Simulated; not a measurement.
# O4LuClBi2, a composed functional: a self-consistent calculation at fixed positions

Program: an electronic-structure code (development build), plane waves with its own PAW datasets. The cell is a known structure type with other elements put in, at an estimated volume. It was generated, and needn't be a real material.

## Input

Lengths are in Å, energies in eV and positions fractional. Keys for the starting density, mixing and convergence are left out.

```yaml
crystal:
  lattice:
    - [3.863209, 0.0, 0.0]
    - [0.0, 3.863209, 0.0]
    - [0.0, 0.0, 8.875207]
  atoms:
    - { symbol: O, position: [0.5, 0.0, 0.839] }
    - { symbol: O, position: [0.0, 0.5, 0.839] }
    - { symbol: O, position: [0.5, 0.0, 0.161] }
    - { symbol: O, position: [0.0, 0.5, 0.161] }
    - { symbol: Lu, position: [0.0, 0.0, 0.0] }
    - { symbol: Cl, position: [0.0, 0.0, 0.5] }
    - { symbol: Bi, position: [0.5, 0.5, 0.7151] }
    - { symbol: Bi, position: [0.5, 0.5, 0.2849] }
kpoints:
  mp_grid: { grid: [5, 5, 2], shift: [0.0, 0.0, 0.5] }
magnetization:
  spin_polarized: false
scf:
  occupations: { method: fermi_dirac, width: 0.0118 }
  lower_state_search: "off"
hamiltonian:
  pseudopotentials: { kind: paw }
  xc: { exchange: r2scan, correlation: pbe }
basis:
  ecutwfc: 500
```

## Result

- Free energy: -42925.5503 eV per cell, -5365.6938 eV per atom (its zero depends on the PAW datasets)
- Energy extrapolated to zero smearing: -42925.5503 eV per cell
- Valence electrons: 86
- k-points at the start of the run: 6
- Spin: not polarised

Electrons near each atom are the smooth valence density's integral over a sphere (radii in Å: O 0.95, Lu 1.40, Cl 1.28, Bi 1.40). The spheres may overlap, only waves up to 11 Å⁻¹ are summed, and the values aren't ionic charges.

| Atom | Electrons |
|---|---|
| O 1 | 5.75 |
| O 2 | 5.75 |
| O 3 | 5.75 |
| O 4 | 5.75 |
| Lu 5 | 22.77 |
| Cl 6 | 6.24 |
| Bi 7 | 12.70 |
| Bi 8 | 12.70 |

Long-wave Fourier components of the smooth valence density, as its integral over the cell times exp(-iG·r), in electrons:

| h k l | d, Å | Re | Im |
|---|---|---|---|
| 0 0 1 | 8.875 | 23.6 | 0.00 |
| 0 0 2 | 4.438 | -3.05 | 0.00 |
| 0 1 0 | 3.863 | 4.75 | 0.00 |
| 1 0 0 | 3.863 | 4.75 | 0.00 |
| 0 1 1 | 3.542 | 18.5 | 0.00 |
| 0 1 -1 | 3.542 | 18.5 | 0.00 |
| 1 0 1 | 3.542 | 18.5 | 0.00 |
| 1 0 -1 | 3.542 | 18.5 | 0.00 |
| 0 0 3 | 2.958 | 5.11 | 0.00 |
| 0 1 2 | 2.914 | 34.0 | 0.00 |
| 0 1 -2 | 2.914 | 34.0 | 0.00 |
| 1 0 2 | 2.914 | 34.0 | 0.00 |
| 1 0 -2 | 2.914 | 34.0 | 0.00 |
| 1 1 0 | 2.732 | 16.3 | 0.00 |

This state isn't known to be the ground state.
